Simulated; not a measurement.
# NaScTe2, PBE: a self-consistent calculation at fixed positions

Program: an electronic-structure code (development build), plane waves with its own PAW datasets. The cell is a known structure type with other elements put in, at an estimated volume, with no exact symmetry. It was generated, and needn't be a real material.

## Input

Lengths are in Å, energies in eV and positions fractional. Keys for the starting density, mixing and convergence are left out.

```yaml
crystal:
  lattice:
    - [4.13625448, 0.00938975, -0.00120412]
    - [-2.05999566, 3.56937322, 0.00890129]
    - [-2.06755971, 1.20371071, 7.44274072]
  atoms:
    - { symbol: Na, position: [0.049274, 0.885868, 0.973731] }
    - { symbol: Sc, position: [0.540501, 0.551637, 0.476586] }
    - { symbol: Te, position: [0.260141, 0.68513, 0.728362] }
    - { symbol: Te, position: [0.699335, 0.275128, 0.284974] }
kpoints:
  mp_grid: { grid: [5, 5, 3], shift: [0.0, 0.0, 0.5] }
magnetization:
  spin_polarized: false
scf:
  occupations: { method: gaussian, width: 0.2871 }
  lower_state_search: "off"
hamiltonian:
  pseudopotentials: { kind: paw }
  xc: pbe
basis:
  ecutwfc: 420
```

## Result

- Free energy: -17585.8176 eV per cell, -4396.4544 eV per atom (its zero depends on the PAW datasets)
- Energy extrapolated to zero smearing: -17585.8140 eV per cell
- Valence electrons: 52
- k-points at the start of the run: 38
- Spin: not polarised

Electrons near each atom are the smooth valence density's integral over a sphere (radii in Å: Na 1.40, Sc 1.40, Te 1.40). The spheres may overlap, only waves up to 11 Å⁻¹ are summed, and the values aren't ionic charges.

| Atom | Electrons |
|---|---|
| Na 1 | 8.32 |
| Sc 2 | 9.63 |
| Te 3 | 14.25 |
| Te 4 | 14.36 |

Long-wave Fourier components of the smooth valence density, as its integral over the cell times exp(-iG·r), in electrons:

| h k l | d, Å | Re | Im |
|---|---|---|---|
| 0 0 1 | 7.439 | -6.56 | 0.21 |
| 0 0 2 | 3.720 | -7.04 | 6.22 |
| 1 0 0 | 3.543 | -4.26 | -0.85 |
| 1 -1 -1 | 3.530 | 8.56 | -5.42 |
| 0 1 0 | 3.526 | -7.39 | 6.16 |
| 1 0 -1 | 3.413 | -6.70 | -9.25 |
| 0 1 1 | 3.408 | -7.45 | 2.61 |
| 1 -1 0 | 3.400 | -8.13 | -5.55 |
| 1 0 1 | 3.020 | 31.8 | -0.02 |
| 1 -1 -2 | 3.013 | 20.2 | -6.77 |
| 0 1 -1 | 3.003 | 29.8 | 3.74 |
| 0 1 2 | 2.796 | 7.82 | 6.23 |
| 1 0 -2 | 2.794 | 9.10 | 1.18 |
| 1 -1 1 | 2.786 | -6.71 | -5.95 |

This state isn't known to be the ground state.
